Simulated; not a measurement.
# Bi4Hf2, r2SCAN: a self-consistent calculation at fixed positions

Program: an electronic-structure code (development build), plane waves with its own PAW datasets. The cell is a known structure type with other elements put in, at an estimated volume. It was generated, and needn't be a real material.

## Input

Lengths are in Å, energies in eV and positions fractional. Keys for the starting density, mixing and convergence are left out.

```yaml
crystal:
  lattice:
    - [0.0, 4.600848, 0.0]
    - [4.600848, 0.0, 0.0]
    - [2.300424, 2.300424, -7.744724]
  atoms:
    - { symbol: Bi, position: [0.41, 0.41, 0.18] }
    - { symbol: Bi, position: [0.16, 0.66, 0.68] }
    - { symbol: Bi, position: [0.34, 0.84, 0.32] }
    - { symbol: Bi, position: [0.59, 0.59, 0.82] }
    - { symbol: Hf, position: [0.0, 0.0, 0.0] }
    - { symbol: Hf, position: [0.75, 0.25, 0.5] }
kpoints:
  mp_grid: { grid: [4, 4, 3], shift: [0.5, 0.5, 0.5] }
magnetization:
  spin_polarized: false
scf:
  occupations: { method: cold, width: 0.014 }
  lower_state_search: "off"
hamiltonian:
  pseudopotentials: { kind: paw }
  xc: r2scan
basis:
  ecutwfc: 500
```

## Result

- Free energy: -81098.9023 eV per cell, -13516.4837 eV per atom (its zero depends on the PAW datasets)
- Energy extrapolated to zero smearing: -81098.9023 eV per cell
- Valence electrons: 112
- k-points at the start of the run: 16
- Spin: not polarised

Electrons near each atom are the smooth valence density's integral over a sphere (radii in Å: Bi 1.40, Hf 1.40). The spheres may overlap, only waves up to 11 Å⁻¹ are summed, and the values aren't ionic charges.

| Atom | Electrons |
|---|---|
| Bi 1 | 13.24 |
| Bi 2 | 13.24 |
| Bi 3 | 13.24 |
| Bi 4 | 13.24 |
| Hf 5 | 23.65 |
| Hf 6 | 23.65 |

Long-wave Fourier components of the smooth valence density, as its integral over the cell times exp(-iG·r), in electrons:

| h k l | d, Å | Re | Im |
|---|---|---|---|
| 0 1 0 | 4.410 | 2.73 | -2.73 |
| 0 1 1 | 4.410 | 2.73 | 2.73 |
| 1 0 0 | 4.410 | 2.73 | 2.73 |
| 1 0 1 | 4.410 | 2.73 | -2.73 |
| 0 0 2 | 3.872 | 14.4 | 0.00 |
| 0 1 2 | 3.435 | 20.9 | -20.9 |
| 0 1 -1 | 3.435 | 20.9 | 20.9 |
| 1 0 2 | 3.435 | 20.9 | 20.9 |
| 1 0 -1 | 3.435 | 20.9 | -20.9 |
| 1 1 0 | 2.999 | 48.0 | 0.00 |
| 1 1 2 | 2.999 | 47.9 | 0.00 |
| 1 -1 1 | 2.999 | 47.9 | 0.00 |
| 1 -1 -1 | 2.999 | 47.9 | 0.00 |
| 0 1 3 | 2.570 | 27.9 | 27.9 |

This state isn't known to be the ground state.
